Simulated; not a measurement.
# LaS2RbSe, r2SCAN: a self-consistent calculation at fixed positions

Program: an electronic-structure code (development build), plane waves with its own PAW datasets. The cell is a crystal's, with a point defect. It was generated, and needn't be a real material.

## Input

Lengths are in Å, energies in eV and positions fractional. Keys for the starting density, mixing and convergence are left out.

```yaml
crystal:
  lattice:
    - [4.539638, 0.046584, -0.014207]
    - [-2.229476, 3.884061, 0.021363]
    - [-2.281648, 1.308454, 8.078302]
  atoms:
    - { symbol: La, position: [0.488757, 0.502216, 0.49268] }
    - { symbol: S, position: [0.252003, 0.784205, 0.69997] }
    - { symbol: S, position: [0.77447, 0.230318, 0.294962] }
    - { symbol: Rb, position: [0.997207, 0.990562, 0.993661] }
    - { symbol: Se, position: [0.159027, 0.882652, 0.382511] }
kpoints:
  mp_grid: { grid: [5, 5, 3], shift: [0.0, 0.0, 0.5] }
magnetization:
  spin_polarized: false
scf:
  occupations: { method: fermi_dirac }
  lower_state_search: "off"
hamiltonian:
  pseudopotentials: { kind: paw }
  xc: r2scan
basis:
  ecutwfc: 500
```

## Result

- Free energy: -16837.2668 eV per cell, -3367.4534 eV per atom (its zero depends on the PAW datasets)
- Energy extrapolated to zero smearing: -16837.2063 eV per cell
- Valence electrons: 48
- k-points at the start of the run: 38
- Spin: not polarised

Electrons near each atom are the smooth valence density's integral over a sphere (radii in Å: La 1.40, S 1.32, Rb 1.40, Se 1.40). The spheres may overlap, only waves up to 11 Å⁻¹ are summed, and the values aren't ionic charges.

| Atom | Electrons |
|---|---|
| La 1 | 8.36 |
| S 2 | 5.28 |
| S 3 | 5.31 |
| Rb 4 | 7.47 |
| Se 5 | 15.31 |

Long-wave Fourier components of the smooth valence density, as its integral over the cell times exp(-iG·r), in electrons:

| h k l | d, Å | Re | Im |
|---|---|---|---|
| 0 0 1 | 8.066 | -15.8 | -10.3 |
| 0 0 2 | 4.033 | 6.19 | 13.5 |
| 1 0 0 | 3.907 | 7.01 | -11.0 |
| 0 1 0 | 3.852 | 10.2 | 8.75 |
| 1 -1 -1 | 3.846 | 9.98 | 7.04 |
| 1 0 -1 | 3.766 | 5.85 | 12.9 |
| 0 1 1 | 3.726 | 2.39 | -11.3 |
| 1 -1 0 | 3.693 | 1.65 | -11.5 |
| 1 0 1 | 3.311 | 4.05 | 3.52 |
| 1 -1 -2 | 3.286 | 3.55 | -0.22 |
| 0 1 -1 | 3.271 | 3.20 | -0.57 |
| 1 0 -2 | 3.068 | -5.95 | -7.36 |
| 0 1 2 | 3.051 | -4.30 | 9.03 |
| 1 -1 1 | 3.019 | -3.03 | 8.58 |

This state isn't known to be the ground state.
